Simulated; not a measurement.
# ClMnO2, HSE06: a self-consistent calculation at fixed positions

Program: an electronic-structure code (development build), plane waves with its own PAW datasets. The cell is a known structure type with other elements put in, then strained and with its atoms displaced. It was generated, and needn't be a real material.

## Input

Lengths are in Å, energies in eV and positions fractional. Keys for the starting density, mixing and convergence are left out.

```yaml
crystal:
  lattice:
    - [1.618694, 2.697027, 0.061992]
    - [-1.575928, 2.672336, 0.093053]
    - [-0.066816, -1.638306, 5.203103]
  atoms:
    - { symbol: Cl, position: [0.018906, 0.930841, 0.96612] }
    - { symbol: Mn, position: [0.489703, 0.555151, 0.503129], spin: 4.5 }
    - { symbol: O, position: [0.239597, 0.280221, 0.756337] }
    - { symbol: O, position: [0.763094, 0.839304, 0.318179] }
kpoints:
  mp_grid: { grid: [4, 4, 2], shift: [0, 0, 0] }
magnetization:
  spin_polarized: true
scf:
  occupations: { method: fermi_dirac, width: 0.0874 }
hamiltonian:
  pseudopotentials: { kind: paw }
  xc: hse06
basis:
  ecutwfc: 420
```

## Result

The hybrid ran on the mesh above. Its free energy and density were then corrected to a 7×7×4 mesh, by adding the change that a PBE run showed between the two meshes.

- Free energy: -6106.9331 eV per cell, -1526.7333 eV per atom (its zero depends on the PAW datasets)
- Valence electrons: 34
- k-points at the start of the run: 20
- Spin: collinear
- Total spin moment of the cell: about 2.0 μB

Electrons near each atom are the smooth valence density's integral over a sphere (radii in Å: Cl 1.28, Mn 1.40, O 0.95). The spheres may overlap, only waves up to 11 Å⁻¹ are summed, and the values aren't ionic charges. The spin moments are the program's own, from other spheres that don't overlap.

| Atom | Electrons | Spin moment, μB |
|---|---|---|
| Cl 1 | 6.16 | -0.79 |
| Mn 2 | 14.31 | 3.79 |
| O 3 | 5.56 | -0.85 |
| O 4 | 5.63 | -0.28 |

Long-wave Fourier components of the smooth valence density, as its integral over the cell times exp(-iG·r), in electrons:

| h k l | d, Å | Re | Im |
|---|---|---|---|
| 0 0 1 | 5.247 | -9.57 | 1.78 |
| 1 0 0 | 2.728 | -6.14 | -0.85 |
| 0 1 0 | 2.706 | -4.93 | 3.99 |
| 0 0 2 | 2.624 | 5.37 | 4.09 |
| 1 1 -1 | 2.618 | -6.86 | 2.67 |
| 1 0 -1 | 2.598 | 4.16 | -1.84 |
| 1 1 0 | 2.584 | 4.39 | 1.09 |
| 0 1 -1 | 2.538 | 3.53 | -1.32 |
| 0 1 1 | 2.291 | 15.0 | -5.53 |
| 1 0 1 | 2.275 | 17.0 | -1.06 |
| 1 1 -2 | 2.158 | 16.2 | -1.60 |
| 1 1 1 | 2.102 | -3.86 | 1.54 |
| 1 0 -2 | 2.065 | -4.61 | -0.77 |
| 0 1 -2 | 2.014 | -4.58 | 2.39 |

This state isn't known to be the ground state.
